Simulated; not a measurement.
# YNb6Zn6, r2SCAN: a self-consistent calculation at fixed positions

Program: an electronic-structure code (development build), plane waves with its own PAW datasets. The cell is a known structure type with other elements put in, then strained and with its atoms displaced. It was generated, and needn't be a real material.

## Input

Lengths are in Å, energies in eV and positions fractional. Keys for the starting density, mixing and convergence are left out.

```yaml
crystal:
  lattice:
    - [2.695684, 4.726213, 0.133355]
    - [-2.546692, 4.640193, 0.090709]
    - [0.070463, 0.213744, 8.180722]
  atoms:
    - { symbol: "Y", position: [0.974229, 0.014252, 0.49814] }
    - { symbol: Nb, position: [0.501524, 0.485848, 0.235073] }
    - { symbol: Nb, position: [0.509841, 0.983402, 0.253988] }
    - { symbol: Nb, position: [0.98135, 0.516591, 0.265932] }
    - { symbol: Nb, position: [0.025378, 0.493715, 0.732222] }
    - { symbol: Nb, position: [0.500047, 0.026359, 0.746033] }
    - { symbol: Nb, position: [0.480457, 0.529417, 0.754521] }
    - { symbol: Zn, position: [0.994301, 0.001704, 0.170167] }
    - { symbol: Zn, position: [0.990597, 0.002357, 0.829144] }
    - { symbol: Zn, position: [0.651096, 0.689531, 0.009178] }
    - { symbol: Zn, position: [0.328493, 0.342418, 0.995077] }
    - { symbol: Zn, position: [0.672892, 0.652175, 0.502198] }
    - { symbol: Zn, position: [0.316733, 0.349574, 0.491496] }
kpoints:
  mp_grid: { grid: [4, 4, 3], shift: [0.0, 0.5, 0.0] }
magnetization:
  spin_polarized: false
scf:
  occupations: { method: fermi_dirac }
  lower_state_search: "off"
hamiltonian:
  pseudopotentials: { kind: paw }
  xc: r2scan
basis:
  ecutwfc: 500
```

## Result

- Free energy: -51188.3701 eV per cell, -3937.5669 eV per atom (its zero depends on the PAW datasets)
- Energy extrapolated to zero smearing: -51188.2116 eV per cell
- Valence electrons: 161
- k-points at the start of the run: 24
- Spin: not polarised

Electrons near each atom are the smooth valence density's integral over a sphere (radii in Å: Y 1.40, Nb 1.40, Zn 1.40). The spheres may overlap, only waves up to 11 Å⁻¹ are summed, and the values aren't ionic charges.

| Atom | Electrons |
|---|---|
| Y 1 | 9.10 |
| Nb 2 | 11.87 |
| Nb 3 | 11.97 |
| Nb 4 | 11.93 |
| Nb 5 | 11.92 |
| Nb 6 | 11.93 |
| Nb 7 | 11.86 |
| Zn 8 | 11.58 |
| Zn 9 | 11.56 |
| Zn 10 | 11.85 |
| Zn 11 | 11.86 |
| Zn 12 | 12.12 |
| Zn 13 | 12.18 |

Long-wave Fourier components of the smooth valence density, as its integral over the cell times exp(-iG·r), in electrons:

| h k l | d, Å | Re | Im |
|---|---|---|---|
| 0 0 1 | 8.172 | -0.62 | -0.81 |
| 1 1 0 | 4.677 | -11.4 | 3.84 |
| 1 0 0 | 4.635 | -11.2 | 0.34 |
| 0 1 0 | 4.511 | -12.4 | 1.00 |
| 1 1 1 | 4.149 | 2.91 | 0.88 |
| 1 0 1 | 4.099 | 2.15 | -0.90 |
| 0 0 2 | 4.086 | -18.2 | -1.01 |
| 1 1 -1 | 3.975 | 7.18 | -0.18 |
| 0 1 1 | 3.967 | 6.54 | 1.43 |
| 1 0 -1 | 3.967 | -6.06 | -1.29 |
| 0 1 -1 | 3.932 | 3.48 | 1.06 |
| 1 1 2 | 3.156 | -8.90 | -2.41 |
| 1 0 2 | 3.125 | -4.20 | 1.20 |
| 0 1 2 | 3.045 | -6.33 | 0.62 |

This state isn't known to be the ground state.
